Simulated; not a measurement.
# MgZnAg2, HSE06: a self-consistent calculation at fixed positions

Program: an electronic-structure code (development build), plane waves with its own PAW datasets. The cell is strained, with displaced atoms. It was generated, and needn't be a real material.

## Input

Lengths are in Å, energies in eV and positions fractional. Keys for the starting density, mixing and convergence are left out.

```yaml
crystal:
  lattice:
    - [0.053429, 3.078441, 3.116785]
    - [3.21786, -0.040622, 3.210836]
    - [3.184073, 3.138704, -0.006834]
  atoms:
    - { symbol: Mg, position: [0.982126, 0.009265, 0.994601] }
    - { symbol: Zn, position: [0.498061, 0.508332, 0.497393] }
    - { symbol: Ag, position: [0.249745, 0.265204, 0.262214] }
    - { symbol: Ag, position: [0.746805, 0.767281, 0.735662] }
kpoints:
  mp_grid: { grid: [3, 3, 3], shift: [0, 0, 0] }
magnetization:
  spin_polarized: false
scf:
  occupations: { method: fermi_dirac }
hamiltonian:
  pseudopotentials: { kind: paw }
  xc: hse06
basis:
  ecutwfc: 420
```

## Result

The hybrid ran on the mesh above. Its free energy and density were then corrected to a 5×5×5 mesh, by adding the change that a PBE run showed between the two meshes.

- Free energy: -20431.1537 eV per cell, -5107.7884 eV per atom (its zero depends on the PAW datasets)
- Valence electrons: 60
- k-points at the start of the run: 14
- Spin: not polarised

Electrons near each atom are the smooth valence density's integral over a sphere (radii in Å: Mg 1.40, Zn 1.40, Ag 1.40). The spheres may overlap, only waves up to 11 Å⁻¹ are summed, and the values aren't ionic charges.

| Atom | Electrons |
|---|---|
| Mg 1 | 9.23 |
| Zn 2 | 11.36 |
| Ag 3 | 18.24 |
| Ag 4 | 18.24 |

Long-wave Fourier components of the smooth valence density, as its integral over the cell times exp(-iG·r), in electrons:

| h k l | d, Å | Re | Im |
|---|---|---|---|
| 0 1 0 | 3.709 | -1.43 | 0.02 |
| 0 0 1 | 3.658 | -4.01 | 0.10 |
| 1 1 1 | 3.646 | 0.83 | 0.70 |
| 1 0 0 | 3.565 | -1.89 | 0.75 |
| 0 1 1 | 3.173 | -10.1 | 2.01 |
| 1 1 0 | 3.165 | -10.2 | 2.45 |
| 1 0 1 | 3.128 | -10.1 | 0.86 |
| 1 2 1 | 2.273 | 32.3 | -3.97 |
| 0 1 -1 | 2.261 | 32.4 | -3.15 |
| 1 1 2 | 2.235 | 31.9 | -0.78 |
| 1 -1 0 | 2.220 | 31.8 | 3.62 |
| 1 0 -1 | 2.211 | 31.8 | 0.52 |
| 2 1 1 | 2.190 | 31.4 | -0.25 |
| 1 2 0 | 1.938 | -0.64 | 0.57 |

This state isn't known to be the ground state.
